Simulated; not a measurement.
# V2As2, r2SCAN: a self-consistent calculation at fixed positions

Program: an electronic-structure code (development build), plane waves with its own PAW datasets. The cell is a known structure type with other elements put in, at an estimated volume. It was generated, and needn't be a real material.

## Input

Lengths are in Å, energies in eV and positions fractional. Keys for the starting density, mixing and convergence are left out.

```yaml
crystal:
  lattice:
    - [5.20556075, 2.60278037, 2.60278037]
    - [2.60278037, 5.20556075, 2.60278037]
    - [2.60278037, 2.60278037, 5.20556075]
  symmetry: { detect: false, time_reversal: true }
  atoms:
    - { symbol: V, position: [0.0, 0.0, 0.0], spin: 2.0 }
    - { symbol: V, position: [0.5, 0.5, 0.5], spin: -2.0 }
    - { symbol: As, position: [0.25, 0.25, 0.25] }
    - { symbol: As, position: [0.75, 0.75, 0.75] }
kpoints:
  mp_grid: { grid: [6, 6, 6], shift: [0.5, 0.5, 0.5] }
magnetization:
  spin_polarized: true
scf:
  occupations: { method: fermi_dirac }
hamiltonian:
  pseudopotentials: { kind: paw }
  xc: r2scan
basis:
  ecutwfc: 500
```

## Result

- Free energy: -15565.0008 eV per cell, -3891.2502 eV per atom (its zero depends on the PAW datasets)
- Energy extrapolated to zero smearing: -15564.9420 eV per cell
- Valence electrons: 56
- k-points at the start of the run: 108
- Spin: collinear
- Total spin moment of the cell: about 0.0 μB

Electrons near each atom are the smooth valence density's integral over a sphere (radii in Å: V 1.40, As 1.40). The spheres may overlap, only waves up to 11 Å⁻¹ are summed, and the values aren't ionic charges. The spin moments are the program's own, from other spheres that don't overlap.

| Atom | Electrons | Spin moment, μB |
|---|---|---|
| V 1 | 12.00 | 1.95 |
| V 2 | 12.00 | -1.95 |
| As 3 | 14.36 | 0.00 |
| As 4 | 14.36 | 0.00 |

Long-wave Fourier components of the smooth valence density, as the integral over the cell of the density times exp(-iG·r), in electrons:

| h k l | d, Å | Re | Im |
|---|---|---|---|
| 1 1 0 | 3.005 | -3.57 | 0.00 |
| 0 1 1 | 3.005 | -3.57 | 0.00 |
| 1 0 1 | 3.005 | -3.59 | 0.00 |
| 2 2 2 | 3.005 | -3.55 | 0.00 |
| 2 1 1 | 2.603 | 33.1 | 0.00 |
| 1 2 1 | 2.603 | 33.0 | 0.00 |
| 1 1 2 | 2.603 | 33.1 | 0.00 |
| 1 0 -1 | 1.840 | 23.5 | 0.00 |
| 0 1 -1 | 1.840 | 23.4 | 0.00 |
| 1 -1 0 | 1.840 | 23.4 | 0.00 |
| 3 2 3 | 1.840 | 23.5 | 0.00 |
| 3 3 2 | 1.840 | 23.4 | 0.00 |
| 2 3 3 | 1.840 | 23.4 | 0.00 |
| 2 0 0 | 1.569 | -2.43 | 0.00 |

This state isn't known to be the ground state.
